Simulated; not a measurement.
# Br2Ba3H2Bi2Mg2, r2SCAN: a self-consistent calculation at fixed positions

Program: an electronic-structure code (development build), plane waves with its own PAW datasets. The cell is a stack of two films. It was generated, and needn't be a real material.

## Input

Lengths are in Å, energies in eV and positions fractional. Keys for the starting density, mixing and convergence are left out.

```yaml
crystal:
  lattice:
    - [7.66348, -0.021974, -0.005578]
    - [-0.013221, 4.520042, 0.109188]
    - [-0.006795, 0.221093, 9.65043]
  atoms:
    - { symbol: Br, position: [0.921803, 0.483625, 0.306014] }
    - { symbol: Br, position: [0.602244, 0.1284, 0.119022] }
    - { symbol: Ba, position: [0.400346, 0.598701, 0.330071] }
    - { symbol: Ba, position: [0.070858, 0.08213, 0.149511] }
    - { symbol: H, position: [0.207747, 0.075575, 0.326118] }
    - { symbol: H, position: [0.211964, 0.568147, 0.146731] }
    - { symbol: Bi, position: [0.885043, 0.934494, 0.702391] }
    - { symbol: Bi, position: [0.386997, 0.238891, 0.870101] }
    - { symbol: Mg, position: [0.24889, 0.86711, 0.732947] }
    - { symbol: Mg, position: [0.006857, 0.404553, 0.884456] }
    - { symbol: Ba, position: [0.58146, 0.410871, 0.580815] }
kpoints:
  mp_grid: { grid: [3, 4, 2], shift: [0.5, 0.0, 0.5] }
magnetization:
  spin_polarized: false
scf:
  occupations: { method: fermi_dirac }
  lower_state_search: "off"
hamiltonian:
  pseudopotentials: { kind: paw }
  xc: r2scan
basis:
  ecutwfc: 500
```

## Result

- Free energy: -52189.4107 eV per cell, -4744.4919 eV per atom (its zero depends on the PAW datasets)
- Energy extrapolated to zero smearing: -52189.3535 eV per cell
- Valence electrons: 96
- k-points at the start of the run: 12
- Spin: not polarised

Electrons near each atom are the smooth valence density's integral over a sphere (radii in Å: Br 1.40, Ba 1.40, H 0.66, Bi 1.40, Mg 1.40). The spheres may overlap, only waves up to 11 Å⁻¹ are summed, and the values aren't ionic charges.

| Atom | Electrons |
|---|---|
| Br 1 | 6.21 |
| Br 2 | 6.09 |
| Ba 3 | 7.43 |
| Ba 4 | 7.55 |
| H 5 | 0.70 |
| H 6 | 0.68 |
| Bi 7 | 12.96 |
| Bi 8 | 13.02 |
| Mg 9 | 9.08 |
| Mg 10 | 8.81 |
| Ba 11 | 7.47 |

Long-wave Fourier components of the smooth valence density, as its integral over the cell times exp(-iG·r), in electrons:

| h k l | d, Å | Re | Im |
|---|---|---|---|
| 0 0 1 | 9.642 | 7.54 | 16.8 |
| 1 0 0 | 7.663 | 3.96 | -9.18 |
| 1 0 -1 | 6.003 | 1.96 | -11.6 |
| 1 0 1 | 5.996 | 6.58 | -6.25 |
| 0 0 2 | 4.821 | -23.9 | 3.57 |
| 0 1 0 | 4.516 | 3.67 | -11.8 |
| 0 1 1 | 4.166 | 3.96 | -4.10 |
| 1 0 -2 | 4.083 | -23.2 | 8.10 |
| 1 0 2 | 4.079 | 2.97 | 2.92 |
| 0 1 -1 | 4.018 | 3.74 | -24.7 |
| 1 -1 0 | 3.901 | 4.85 | -7.13 |
| 1 1 0 | 3.881 | 5.23 | 4.79 |
| 2 0 0 | 3.832 | 11.6 | 14.1 |
| 1 -1 -1 | 3.669 | -13.9 | -4.91 |

This state isn't known to be the ground state.
